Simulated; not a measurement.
# MgPbLi2, r2SCAN: a self-consistent calculation at fixed positions

Program: an electronic-structure code (development build), plane waves with its own PAW datasets. The cell is a slab in vacuum. It was generated, and needn't be a real material.

## Input

Lengths are in Å, energies in eV and positions fractional. Keys for the starting density, mixing and convergence are left out.

```yaml
crystal:
  lattice:
    - [4.576114, 0.0, 0.0]
    - [2.348682, -4.007441, 0.0]
    - [0.0, 0.0, 20.22923841]
  atoms:
    - { symbol: Mg, position: [0.196825, 0.181282, 0.53569465] }
    - { symbol: Pb, position: [0.537773, 0.541921, 0.42018389] }
    - { symbol: Li, position: [0.539704, 0.592779, 0.57981611] }
    - { symbol: Li, position: [0.842009, 0.915045, 0.45737675] }
kpoints:
  mp_grid: { grid: [5, 5, 1], shift: [0.5, 0.0, 0.0] }
magnetization:
  spin_polarized: false
scf:
  occupations: { method: fermi_dirac, width: 0.0173 }
  lower_state_search: "off"
hamiltonian:
  pseudopotentials: { kind: paw }
  xc: r2scan
efield:
  axis: 3
  dipole_correction: true
basis:
  ecutwfc: 500
```

## Result

- Free energy: -14255.7437 eV per cell, -3563.9359 eV per atom (its zero depends on the PAW datasets)
- Energy extrapolated to zero smearing: -14255.7409 eV per cell
- Valence electrons: 30
- k-points at the start of the run: 13
- Spin: not polarised

Electrons near each atom are the smooth valence density's integral over a sphere (radii in Å: Mg 1.40, Pb 1.40, Li 1.40). The spheres may overlap, only waves up to 11 Å⁻¹ are summed, and the values aren't ionic charges.

| Atom | Electrons |
|---|---|
| Mg 1 | 8.79 |
| Pb 2 | 11.98 |
| Li 3 | 2.47 |
| Li 4 | 2.69 |

Long-wave Fourier components of the smooth valence density, as the integral over the cell of the density times exp(-iG·r), in electrons:

| h k l | d, Å | Re | Im |
|---|---|---|---|
| 0 0 1 | 20.229 | -27.1 | -3.81 |
| 0 0 2 | 10.115 | 19.6 | 6.03 |
| 0 0 3 | 6.743 | -9.98 | -5.76 |
| 0 0 4 | 5.057 | 0.98 | 3.18 |
| 0 0 5 | 4.046 | 5.44 | 0.69 |
| 0 1 0 | 4.007 | -5.72 | -2.51 |
| 1 1 0 | 4.000 | 4.14 | -9.46 |
| 1 0 0 | 3.948 | -7.41 | -2.95 |
| 0 1 1 | 3.931 | 6.98 | 6.64 |
| 0 1 -1 | 3.931 | 1.98 | -1.06 |
| 1 1 1 | 3.924 | -2.75 | 4.00 |
| 1 1 -1 | 3.924 | -3.33 | 13.2 |
| 1 0 1 | 3.875 | 8.98 | 6.87 |
| 1 0 -1 | 3.875 | 3.18 | -0.58 |

This state isn't known to be the ground state.
